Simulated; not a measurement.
# O6Cr2, r2SCAN with spin-orbit coupling: a self-consistent calculation at fixed positions

Program: an electronic-structure code (development build), plane waves with its own PAW datasets. The cell is strained, with displaced atoms. It was generated, and needn't be a real material.

## Input

Lengths are in Å, energies in eV and positions fractional. Keys for the starting density, mixing and convergence are left out.

```yaml
crystal:
  lattice:
    - [2.42256436, 4.41608379, 0.03482988]
    - [2.46035899, -4.43723589, -0.01619885]
    - [-0.02234245, -0.03424775, -5.88935863]
  atoms:
    - { symbol: O, position: [0.14983757, 0.46407243, 0.74851752] }
    - { symbol: O, position: [0.43237455, 0.12955185, 0.23244123] }
    - { symbol: Cr, position: [0.90886075, 0.11677807, 0.74989476], spin: 3, spin_axis: [-0.00379, -0.00582, -0.99998] }
    - { symbol: Cr, position: [0.09550983, 0.89179952, 0.24217633], spin: 3, spin_axis: [-0.00379, -0.00582, -0.99998] }
    - { symbol: O, position: [0.88347817, 0.88331505, 0.98965435] }
    - { symbol: O, position: [0.86937313, 0.86411052, 0.50483536] }
    - { symbol: O, position: [0.65620695, 0.2148069, 0.74769414] }
    - { symbol: O, position: [0.1756232, 0.64463639, 0.24054037] }
kpoints:
  mp_grid: { grid: [4, 4, 3], shift: [0.5, 0.5, 0.0] }
magnetization:
  noncollinear: true
  spin_orbit: true
scf:
  occupations: { method: cold, width: 0.2556 }
hamiltonian:
  pseudopotentials: { kind: paw_fr }
  xc: r2scan
basis:
  ecutwfc: 500
```

## Result

- Free energy: -10169.3011 eV per cell, -1271.1626 eV per atom (its zero depends on the PAW datasets)
- Energy extrapolated to zero smearing: -10169.3011 eV per cell
- Valence electrons: 64
- k-points at the start of the run: 48
- Spin: spinor wavefunctions, with every site's spin moment under 0.01 μB

Electrons near each atom are the smooth valence density's integral over a sphere (radii in Å: O 0.95, Cr 1.40). The spheres may overlap, only waves up to 11 Å⁻¹ are summed, and the values aren't ionic charges.

| Atom | Electrons |
|---|---|
| O 1 | 5.77 |
| O 2 | 5.88 |
| Cr 3 | 16.37 |
| Cr 4 | 17.01 |
| O 5 | 5.71 |
| O 6 | 5.62 |
| O 7 | 5.65 |
| O 8 | 5.80 |

Long-wave Fourier components of the smooth valence density, as the integral over the cell of the density times exp(-iG·r), in electrons:

| h k l | d, Å | Re | Im |
|---|---|---|---|
| 0 0 1 | 5.889 | 1.37 | 0.64 |
| 1 -1 0 | 4.426 | 2.80 | -1.12 |
| 0 1 0 | 4.291 | 20.3 | 1.14 |
| 1 0 0 | 4.260 | 23.3 | 0.47 |
| 1 -1 -1 | 3.558 | 25.3 | -0.89 |
| 1 -1 1 | 3.519 | -25.7 | -0.68 |
| 1 0 -1 | 3.472 | 18.0 | -3.93 |
| 0 1 -1 | 3.470 | -17.6 | 3.79 |
| 0 1 1 | 3.466 | 19.6 | -4.16 |
| 1 0 1 | 3.432 | -17.2 | 1.73 |
| 0 0 2 | 2.945 | -26.5 | -2.28 |
| 1 -2 0 | 2.535 | 4.41 | -14.4 |
| 2 -1 0 | 2.516 | 4.26 | 13.8 |
| 1 -1 -2 | 2.465 | 14.8 | -0.43 |

This state isn't known to be the ground state.
